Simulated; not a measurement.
# Cl6Mg2Os, PBE: a self-consistent calculation at fixed positions

Program: an electronic-structure code (development build), plane waves with its own PAW datasets. The cell is a known structure type with other elements put in, at an estimated volume. It was generated, and needn't be a real material.

## Input

Lengths are in Å, energies in eV and positions fractional. Keys for the starting density, mixing and convergence are left out.

```yaml
crystal:
  lattice:
    - [0.0, 3.69165181, 3.69165181]
    - [3.69165181, 0.0, 3.69165181]
    - [3.69165181, 3.69165181, 0.0]
  atoms:
    - { symbol: Cl, position: [0.748, 0.252, 0.252] }
    - { symbol: Cl, position: [0.252, 0.748, 0.252] }
    - { symbol: Cl, position: [0.252, 0.748, 0.748] }
    - { symbol: Cl, position: [0.748, 0.252, 0.748] }
    - { symbol: Cl, position: [0.252, 0.252, 0.748] }
    - { symbol: Cl, position: [0.748, 0.748, 0.252] }
    - { symbol: Mg, position: [0.25, 0.25, 0.25] }
    - { symbol: Mg, position: [0.75, 0.75, 0.75] }
    - { symbol: Os, position: [0.0, 0.0, 0.0] }
kpoints:
  mp_grid: { grid: [4, 4, 4], shift: [0.0, 0.0, 0.0] }
magnetization:
  spin_polarized: false
scf:
  occupations: { method: fermi_dirac }
hamiltonian:
  pseudopotentials: { kind: paw }
  xc: pbe
basis:
  ecutwfc: 420
```

## Result

- Free energy: -21682.8396 eV per cell, -2409.2044 eV per atom (its zero depends on the PAW datasets)
- Energy extrapolated to zero smearing: -21682.7829 eV per cell
- Valence electrons: 78
- k-points at the start of the run: 8
- Spin: not polarised

Electrons near each atom are the smooth valence density's integral over a sphere (radii in Å: Cl 1.28, Mg 1.40, Os 1.40). The spheres may overlap, only waves up to 11 Å⁻¹ are summed, and the values aren't ionic charges.

| Atom | Electrons |
|---|---|
| Cl 1 | 7.48 |
| Cl 2 | 7.48 |
| Cl 3 | 7.48 |
| Cl 4 | 7.48 |
| Cl 5 | 7.48 |
| Cl 6 | 7.48 |
| Mg 7 | 9.29 |
| Mg 8 | 9.29 |
| Os 9 | 19.68 |

Long-wave Fourier components of the smooth valence density, as its integral over the cell times exp(-iG·r), in electrons:

| h k l | d, Å | Re | Im |
|---|---|---|---|
| 1 1 1 | 4.263 | 11.6 | 0.00 |
| 0 0 1 | 4.263 | 11.6 | 0.00 |
| 0 1 0 | 4.263 | 11.6 | 0.00 |
| 1 0 0 | 4.263 | 11.6 | 0.00 |
| 0 1 1 | 3.692 | 4.46 | 0.00 |
| 1 0 1 | 3.692 | 4.46 | 0.00 |
| 1 1 0 | 3.692 | 4.46 | 0.00 |
| 1 1 2 | 2.610 | 15.4 | 0.00 |
| 1 -1 0 | 2.610 | 15.4 | 0.00 |
| 0 1 -1 | 2.610 | 15.4 | 0.00 |
| 1 0 -1 | 2.610 | 15.4 | 0.00 |
| 1 2 1 | 2.610 | 15.4 | 0.00 |
| 2 1 1 | 2.610 | 15.4 | 0.00 |
| 0 2 1 | 2.226 | 6.49 | 0.00 |

This state isn't known to be the ground state.
